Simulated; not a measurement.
# InNHo3, PBE: a self-consistent calculation at fixed positions

Program: an electronic-structure code (development build), plane waves with its own PAW datasets. The cell is disordered. It was generated, and needn't be a real material.

## Input

Lengths are in Å, energies in eV and positions fractional. Keys for the starting density, mixing and convergence are left out.

```yaml
crystal:
  lattice:
    - [5.143169, -0.404947, -0.10536]
    - [-0.418274, 4.580938, 0.387413]
    - [-0.348873, -0.447684, 4.610002]
  atoms:
    - { symbol: In, position: [0.833691, 0.592591, 0.964836] }
    - { symbol: "N", position: [0.564805, 0.651067, 0.525856] }
    - { symbol: Ho, position: [0.066855, 0.449442, 0.494752] }
    - { symbol: Ho, position: [0.530682, 0.145386, 0.576213] }
    - { symbol: Ho, position: [0.37251, 0.747982, 0.045915] }
kpoints:
  mp_grid: { grid: [4, 4, 4], shift: [0.5, 0.5, 0.5] }
magnetization:
  spin_polarized: false
scf:
  occupations: { method: fermi_dirac }
  lower_state_search: "off"
hamiltonian:
  pseudopotentials: { kind: paw }
  xc: pbe
basis:
  ecutwfc: 420
```

## Result

- Free energy: -39931.3631 eV per cell, -7986.2726 eV per atom (its zero depends on the PAW datasets)
- Energy extrapolated to zero smearing: -39930.5224 eV per cell
- Valence electrons: 81
- k-points at the start of the run: 32
- Spin: not polarised

Electrons near each atom are the smooth valence density's integral over a sphere (radii in Å: In 1.40, N 1.02, Ho 1.40). The spheres may overlap, only waves up to 11 Å⁻¹ are summed, and the values aren't ionic charges.

| Atom | Electrons |
|---|---|
| In 1 | 11.84 |
| N 2 | 4.74 |
| Ho 3 | 19.23 |
| Ho 4 | 19.26 |
| Ho 5 | 19.28 |

Long-wave Fourier components of the smooth valence density, as the integral over the cell of the density times exp(-iG·r), in electrons:

| h k l | d, Å | Re | Im |
|---|---|---|---|
| 1 0 0 | 5.065 | -12.2 | -5.60 |
| 0 0 1 | 4.626 | -10.1 | 5.32 |
| 0 1 0 | 4.548 | -16.8 | 7.24 |
| 1 -1 0 | 3.715 | -30.1 | 4.19 |
| 1 0 -1 | 3.579 | 3.65 | 2.88 |
| 0 1 -1 | 3.277 | -6.63 | 27.0 |
| 1 0 1 | 3.272 | -8.92 | -4.82 |
| 0 1 1 | 3.210 | 8.86 | 32.0 |
| 1 1 0 | 3.128 | -16.2 | -2.59 |
| 1 -1 -1 | 2.968 | -1.12 | 0.09 |
| 1 -1 1 | 2.830 | 15.3 | -2.03 |
| 1 1 -1 | 2.680 | 26.0 | -13.4 |
| 2 0 0 | 2.532 | 17.7 | 1.89 |
| 1 1 1 | 2.511 | 12.7 | -24.0 |

This state isn't known to be the ground state. Spin polarisation was switched off, and a magnetic state may lie much lower.
